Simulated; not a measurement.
# Ir4, r2SCAN: a self-consistent calculation at fixed positions

Program: an electronic-structure code (development build), plane waves with its own PAW datasets. The cell is strained, with displaced atoms. It was generated, and needn't be a real material.

## Input

Lengths are in Å, energies in eV and positions fractional. Keys for the starting density, mixing and convergence are left out.

```yaml
crystal:
  lattice:
    - [-1.840346, 3.821202, 1.814843]
    - [1.938367, -1.97154, 3.849585]
    - [1.885451, 1.930248, 0.005812]
  atoms:
    - { symbol: Ir, position: [0.021465, 0.962492, 0.021259] }
    - { symbol: Ir, position: [0.086868, 0.528943, 0.483069] }
    - { symbol: Ir, position: [0.52252, 0.83572, 0.728522] }
    - { symbol: Ir, position: [0.539121, 0.2199, 0.192665] }
kpoints:
  mp_grid: { grid: [4, 4, 7], shift: [0.5, 0.0, 0.5] }
magnetization:
  spin_polarized: false
scf:
  occupations: { method: fermi_dirac, width: 0.1314 }
  lower_state_search: "off"
hamiltonian:
  pseudopotentials: { kind: paw }
  xc: r2scan
basis:
  ecutwfc: 500
```

## Result

- Free energy: -47790.9701 eV per cell, -11947.7425 eV per atom (its zero depends on the PAW datasets)
- Energy extrapolated to zero smearing: -47790.8526 eV per cell
- Valence electrons: 68
- k-points at the start of the run: 56
- Spin: not polarised

Electrons near each atom are the smooth valence density's integral over a sphere (radii in Å: Ir 1.40). The spheres may overlap, only waves up to 11 Å⁻¹ are summed, and the values aren't ionic charges.

| Atom | Electrons |
|---|---|
| Ir 1 | 16.67 |
| Ir 2 | 16.36 |
| Ir 3 | 17.13 |
| Ir 4 | 16.75 |

Long-wave Fourier components of the smooth valence density, as its integral over the cell times exp(-iG·r), in electrons:

| h k l | d, Å | Re | Im |
|---|---|---|---|
| 0 1 0 | 4.648 | 9.22 | 3.87 |
| 1 0 0 | 4.295 | -1.44 | -3.49 |
| 1 -1 0 | 3.514 | -9.26 | 0.08 |
| 1 1 0 | 2.886 | -3.14 | 9.53 |
| 1 0 1 | 2.590 | -0.52 | 1.31 |
| 0 0 1 | 2.558 | 1.81 | -1.54 |
| 1 -1 1 | 2.327 | -0.11 | -8.58 |
| 0 2 0 | 2.324 | 3.11 | 4.36 |
| 0 1 1 | 2.292 | 1.59 | -0.74 |
| 1 -2 0 | 2.235 | 22.0 | -3.66 |
| 1 1 1 | 2.203 | 24.3 | -5.59 |
| 0 1 -1 | 2.193 | 24.3 | -4.78 |
| 2 0 0 | 2.147 | 21.0 | -12.2 |
| 2 -1 0 | 2.113 | 7.28 | 0.64 |

This state isn't known to be the ground state.
